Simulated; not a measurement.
# GeRbI3, a composed functional: a self-consistent calculation at fixed positions

Program: an electronic-structure code (development build), plane waves with its own PAW datasets. The cell is strained, with displaced atoms. It was generated, and needn't be a real material.

## Input

Lengths are in Å, energies in eV and positions fractional. Keys for the starting density, mixing and convergence are left out.

```yaml
crystal:
  lattice:
    - [6.07833, -0.05002, 0.024004]
    - [-0.05002, 5.828552, -0.06195]
    - [0.024004, -0.06195, 6.121994]
  atoms:
    - { symbol: Ge, position: [0.957116, 0.027204, 0.982199] }
    - { symbol: Rb, position: [0.523362, 0.472007, 0.518519] }
    - { symbol: I, position: [0.500162, 0.005453, 0.985973] }
    - { symbol: I, position: [0.012549, 0.489503, 0.969447] }
    - { symbol: I, position: [0.000558, 0.038619, 0.514999] }
kpoints:
  mp_grid: { grid: [3, 3, 3], shift: [0.0, 0.0, 0.0] }
magnetization:
  spin_polarized: false
scf:
  occupations: { method: methfessel_paxton, width: 0.0434 }
  lower_state_search: "off"
hamiltonian:
  pseudopotentials: { kind: paw }
  xc: { exchange: r2scan, correlation: pbe }
basis:
  ecutwfc: 500
```

## Result

- Free energy: -30167.1245 eV per cell, -6033.4249 eV per atom (its zero depends on the PAW datasets)
- Energy extrapolated to zero smearing: -30167.1245 eV per cell
- Valence electrons: 74
- k-points at the start of the run: 14
- Spin: not polarised

Electrons near each atom are the smooth valence density's integral over a sphere (radii in Å: Ge 1.40, Rb 1.40, I 1.40). The spheres may overlap, only waves up to 11 Å⁻¹ are summed, and the values aren't ionic charges.

| Atom | Electrons |
|---|---|
| Ge 1 | 12.51 |
| Rb 2 | 7.44 |
| I 3 | 15.10 |
| I 4 | 15.13 |
| I 5 | 15.09 |

Long-wave Fourier components of the smooth valence density, as the integral over the cell of the density times exp(-iG·r), in electrons:

| h k l | d, Å | Re | Im |
|---|---|---|---|
| 0 0 1 | 6.121 | 19.8 | 7.73 |
| 1 0 0 | 6.077 | 19.7 | 3.13 |
| 0 1 0 | 5.827 | 19.5 | -8.26 |
| 1 0 1 | 4.329 | 3.07 | 4.23 |
| 1 0 -1 | 4.296 | 3.54 | -1.87 |
| 0 1 -1 | 4.265 | 3.48 | 0.55 |
| 1 -1 0 | 4.242 | 2.47 | 7.36 |
| 0 1 1 | 4.178 | 5.12 | 1.34 |
| 1 1 0 | 4.171 | 3.59 | -1.20 |
| 1 -1 1 | 3.520 | -29.8 | 3.96 |
| 1 1 -1 | 3.462 | -28.1 | 4.56 |
| 1 -1 -1 | 3.454 | -27.7 | 4.96 |
| 1 1 1 | 3.432 | -27.7 | 3.72 |
| 0 0 2 | 3.060 | 43.4 | 4.81 |

This state isn't known to be the ground state.
